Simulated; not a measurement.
# S2TlBrO2, r2SCAN: a self-consistent calculation at fixed positions

Program: an electronic-structure code (development build), plane waves with its own PAW datasets. The cell is a known structure type with other elements put in, at an estimated volume. It was generated, and needn't be a real material.

## Input

Lengths are in Å, energies in eV and positions fractional. Keys for the starting density, mixing and convergence are left out.

```yaml
crystal:
  lattice:
    - [4.123478, 0.0, 0.0]
    - [-2.061739, 3.571042, 0.0]
    - [-2.061739, 1.190347, 9.444856]
  atoms:
    - { symbol: S, position: [0.7475, 0.2525, 0.2425] }
    - { symbol: S, position: [0.2525, 0.7475, 0.7575] }
    - { symbol: Tl, position: [0.5, 0.5, 0.5] }
    - { symbol: Br, position: [0.0, 0.0, 0.0] }
    - { symbol: O, position: [0.439, 0.561, 0.317] }
    - { symbol: O, position: [0.561, 0.439, 0.683] }
kpoints:
  mp_grid: { grid: [5, 5, 2], shift: [0.0, 0.0, 0.5] }
magnetization:
  spin_polarized: false
scf:
  occupations: { method: fermi_dirac }
  lower_state_search: "off"
hamiltonian:
  pseudopotentials: { kind: paw }
  xc: r2scan
basis:
  ecutwfc: 500
```

## Result

- Free energy: -17187.4482 eV per cell, -2864.5747 eV per atom (its zero depends on the PAW datasets)
- Energy extrapolated to zero smearing: -17187.3564 eV per cell
- Valence electrons: 44
- k-points at the start of the run: 15
- Spin: not polarised

Electrons near each atom are the smooth valence density's integral over a sphere (radii in Å: S 1.32, Tl 1.40, Br 1.40, O 0.95). The spheres may overlap, only waves up to 11 Å⁻¹ are summed, and the values aren't ionic charges.

| Atom | Electrons |
|---|---|
| S 1 | 4.73 |
| S 2 | 4.73 |
| Tl 3 | 12.50 |
| Br 4 | 5.77 |
| O 5 | 5.69 |
| O 6 | 5.69 |

Long-wave Fourier components of the smooth valence density, as its integral over the cell times exp(-iG·r), in electrons:

| h k l | d, Å | Re | Im |
|---|---|---|---|
| 0 0 1 | 9.445 | -9.63 | 0.00 |
| 0 0 2 | 4.722 | -1.05 | 0.00 |
| 1 0 0 | 3.543 | -13.4 | 0.00 |
| 1 -1 -1 | 3.543 | -13.4 | 0.00 |
| 0 1 0 | 3.543 | -13.4 | 0.00 |
| 1 0 -1 | 3.463 | 12.0 | 0.00 |
| 1 -1 0 | 3.463 | 12.0 | 0.00 |
| 0 1 1 | 3.463 | 12.0 | 0.00 |
| 1 0 1 | 3.189 | 16.2 | 0.00 |
| 1 -1 -2 | 3.189 | 16.2 | 0.00 |
| 0 1 -1 | 3.189 | 16.2 | 0.00 |
| 0 0 3 | 3.148 | 4.10 | 0.00 |
| 1 0 -2 | 3.021 | -1.38 | 0.00 |
| 1 -1 1 | 3.021 | -1.38 | 0.00 |

This state isn't known to be the ground state.
